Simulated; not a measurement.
# CsCaO2, a composed functional: a self-consistent calculation at fixed positions

Program: an electronic-structure code (development build), plane waves with its own PAW datasets. The cell is a known structure type with other elements put in, at an estimated volume. It was generated, and needn't be a real material.

## Input

Lengths are in Å, energies in eV and positions fractional. Keys for the starting density, mixing and convergence are left out.

```yaml
crystal:
  lattice:
    - [3.729573, 0.0, 0.0]
    - [-1.864787, 3.229911, 0.0]
    - [-1.864787, 1.076637, 6.286518]
  atoms:
    - { symbol: Cs, position: [0.0, 0.0, 0.0] }
    - { symbol: Ca, position: [0.5, 0.5, 0.5] }
    - { symbol: O, position: [0.24, 0.76, 0.72] }
    - { symbol: O, position: [0.76, 0.24, 0.28] }
kpoints:
  mp_grid: { grid: [3, 3, 2], shift: [0, 0, 0] }
magnetization:
  spin_polarized: false
scf:
  occupations: { method: fermi_dirac }
hamiltonian:
  pseudopotentials: { kind: paw }
  xc: { preset: r2scan0, exx: 0.131 }
basis:
  ecutwfc: 500
```

## Result

The hybrid ran on the mesh above. Its free energy and density were then corrected to a 6×6×3 mesh, by adding the change that an r2SCAN run showed between the two meshes.

- Free energy: -8645.1088 eV per cell, -2161.2772 eV per atom (its zero depends on the PAW datasets)
- Valence electrons: 31
- k-points at the start of the run: 8
- Spin: not polarised

Electrons near each atom are the smooth valence density's integral over a sphere (radii in Å: Cs 1.40, Ca 1.40, O 0.95). The spheres may overlap, only waves up to 11 Å⁻¹ are summed, and the values aren't ionic charges.

| Atom | Electrons |
|---|---|
| Cs 1 | 6.76 |
| Ca 2 | 8.36 |
| O 3 | 5.54 |
| O 4 | 5.54 |

Long-wave Fourier components of the smooth valence density, as its integral over the cell times exp(-iG·r), in electrons:

| h k l | d, Å | Re | Im |
|---|---|---|---|
| 0 0 1 | 6.287 | -3.72 | 0.00 |
| 0 1 0 | 3.184 | -1.89 | 0.00 |
| 1 0 0 | 3.184 | -1.89 | 0.00 |
| 1 -1 -1 | 3.184 | -1.89 | 0.00 |
| 0 0 2 | 3.143 | 0.35 | 0.00 |
| 0 1 1 | 3.056 | -0.37 | 0.00 |
| 1 0 -1 | 3.056 | -0.37 | 0.00 |
| 1 -1 0 | 3.056 | -0.35 | 0.00 |
| 0 1 -1 | 2.665 | 15.4 | 0.00 |
| 1 0 1 | 2.665 | 15.4 | 0.00 |
| 1 -1 -2 | 2.665 | 15.4 | 0.00 |
| 0 1 2 | 2.453 | -0.55 | 0.00 |
| 1 0 -2 | 2.453 | -0.55 | 0.00 |
| 1 -1 1 | 2.453 | -0.55 | 0.00 |

This state isn't known to be the ground state.
